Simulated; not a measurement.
# TiSnNi2, PBE0: a self-consistent calculation at fixed positions

Program: an electronic-structure code (development build), plane waves with its own PAW datasets. The cell is a known structure type with other elements put in, then strained and with its atoms displaced. It was generated, and needn't be a real material.

## Input

Lengths are in Å, energies in eV and positions fractional. Keys for the starting density, mixing and convergence are left out.

```yaml
crystal:
  lattice:
    - [0.055547, 3.061719, 3.140563]
    - [3.084303, -0.012792, 3.208901]
    - [3.034516, 3.08027, 0.036995]
  atoms:
    - { symbol: Ti, position: [0.541817, 0.49589, 0.484307], spin: 0.7 }
    - { symbol: Sn, position: [0.010909, 0.996077, 0.971566], spin: 0.0 }
    - { symbol: Ni, position: [0.230493, 0.273798, 0.245562], spin: 1.4 }
    - { symbol: Ni, position: [0.763878, 0.772457, 0.745122], spin: 1.4 }
  symmetry: { detect: false, time_reversal: true }
kpoints:
  mp_grid: { grid: [3, 3, 3], shift: [0, 0, 0] }
magnetization:
  spin_polarized: true
scf:
  occupations: { method: fermi_dirac }
hamiltonian:
  pseudopotentials: { kind: paw }
  xc: pbe0
basis:
  ecutwfc: 420
```

## Result

- Free energy: -20204.1009 eV per cell, -5051.0252 eV per atom (its zero depends on the PAW datasets)
- Energy extrapolated to zero smearing: -20204.0994 eV per cell
- Valence electrons: 62
- k-points at the start of the run: 14
- Spin: collinear
- Total spin moment of the cell: about 0.4 μB

Electrons near each atom are the smooth valence density's integral over a sphere (radii in Å: Ti 1.40, Sn 1.40, Ni 1.38). The spheres may overlap, only waves up to 11 Å⁻¹ are summed, and the values aren't ionic charges. The spin moments are the program's own, from other spheres that don't overlap.

| Atom | Electrons | Spin moment, μB |
|---|---|---|
| Ti 1 | 10.80 | 0.12 |
| Sn 2 | 12.49 | 0.01 |
| Ni 3 | 17.88 | -0.04 |
| Ni 4 | 17.84 | 0.35 |

Long-wave Fourier components of the smooth valence density, as the integral over the cell of the density times exp(-iG·r), in electrons:

| h k l | d, Å | Re | Im |
|---|---|---|---|
| 0 1 0 | 3.614 | 1.05 | 0.01 |
| 1 1 1 | 3.595 | -1.76 | 2.71 |
| 0 0 1 | 3.538 | 1.01 | 0.84 |
| 1 0 0 | 3.510 | 4.49 | 1.53 |
| 1 1 0 | 3.155 | -11.9 | 1.40 |
| 1 0 1 | 3.077 | -12.1 | -1.61 |
| 0 1 1 | 3.030 | -12.1 | 5.81 |
| 1 2 1 | 2.224 | 33.3 | -5.17 |
| 0 1 -1 | 2.214 | 33.6 | -5.25 |
| 2 1 1 | 2.192 | 32.7 | -3.45 |
| 1 1 2 | 2.162 | 32.9 | 0.01 |
| 1 -1 0 | 2.157 | 32.6 | 1.62 |
| 1 0 -1 | 2.149 | 32.5 | -3.45 |
| 1 2 0 | 1.914 | -1.39 | 1.41 |

This state isn't known to be the ground state.
